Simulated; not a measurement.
# Pt6B2Pr2, PBE: a self-consistent calculation at fixed positions

Program: an electronic-structure code (development build), plane waves with its own PAW datasets. The cell is strained, with displaced atoms. It was generated, and needn't be a real material.

## Input

Lengths are in Å, energies in eV and positions fractional. Keys for the starting density, mixing and convergence are left out.

```yaml
crystal:
  lattice:
    - [3.984372, 0.060353, -5.003088]
    - [0.060114, 3.889073, -0.000189]
    - [3.984996, 0.059876, 5.00358]
  atoms:
    - { symbol: Pt, position: [0.27835, 0.511834, 0.756555] }
    - { symbol: Pt, position: [0.768049, 0.580754, 0.228551] }
    - { symbol: Pt, position: [0.020333, 0.016355, 0.471074] }
    - { symbol: Pt, position: [0.504423, 0.020906, 0.997122] }
    - { symbol: B, position: [0.41194, 0.508239, 0.090969] }
    - { symbol: B, position: [0.892138, 0.468261, 0.556973] }
    - { symbol: Pr, position: [0.018725, 0.003665, 0.037334], spin: 2.0 }
    - { symbol: Pr, position: [0.508517, 0.01569, 0.465979], spin: 2.0 }
    - { symbol: Pt, position: [0.20428, 0.488801, 0.285757] }
    - { symbol: Pt, position: [0.693654, 0.53753, 0.793728] }
kpoints:
  mp_grid: { grid: [3, 5, 3], shift: [0.5, 0.0, 0.5] }
magnetization:
  spin_polarized: true
scf:
  occupations: { method: cold, width: 0.0176 }
hamiltonian:
  pseudopotentials: { kind: paw }
  xc: pbe
basis:
  ecutwfc: 420
```

## Result

- Free energy: -89324.8136 eV per cell, -8932.4814 eV per atom (its zero depends on the PAW datasets)
- Energy extrapolated to zero smearing: -89324.8137 eV per cell
- Valence electrons: 140
- k-points at the start of the run: 23
- Spin: collinear
- Total spin moment of the cell: about 3.9 μB

Electrons near each atom are the smooth valence density's integral over a sphere (radii in Å: Pt 1.40, B 1.15, Pr 1.40). The spheres may overlap, only waves up to 11 Å⁻¹ are summed, and the values aren't ionic charges. The spin moments are the program's own, from other spheres that don't overlap.

| Atom | Electrons | Spin moment, μB |
|---|---|---|
| Pt 1 | 17.16 | -0.01 |
| Pt 2 | 17.41 | -0.01 |
| Pt 3 | 17.31 | -0.01 |
| Pt 4 | 17.36 | -0.02 |
| B 5 | 3.33 | 0.00 |
| B 6 | 2.99 | 0.00 |
| Pr 7 | 10.77 | 1.77 |
| Pr 8 | 10.63 | 1.88 |
| Pt 9 | 17.59 | -0.04 |
| Pt 10 | 17.24 | -0.04 |

Long-wave Fourier components of the smooth valence density, as its integral over the cell times exp(-iG·r), in electrons:

| h k l | d, Å | Re | Im |
|---|---|---|---|
| 0 0 1 | 6.233 | 3.55 | -7.74 |
| 1 0 0 | 6.232 | -2.39 | -2.19 |
| 1 0 -1 | 5.003 | -16.9 | 21.5 |
| 1 0 1 | 3.983 | -15.6 | -7.17 |
| 0 1 0 | 3.888 | -12.8 | 5.24 |
| 1 1 0 | 3.335 | -6.46 | -0.04 |
| 0 1 1 | 3.334 | -0.98 | -3.43 |
| 0 1 -1 | 3.264 | -3.21 | 7.74 |
| 1 -1 0 | 3.264 | 9.68 | 0.32 |
| 0 0 2 | 3.116 | -7.88 | 10.4 |
| 2 0 0 | 3.116 | -4.92 | -9.59 |
| 1 0 -2 | 3.077 | -2.35 | 2.26 |
| 2 0 -1 | 3.077 | -0.41 | 4.38 |
| 1 1 -1 | 3.070 | -9.49 | -12.6 |

This state isn't known to be the ground state. An open f shell has many self-consistent states, and a run often ends in a higher one.
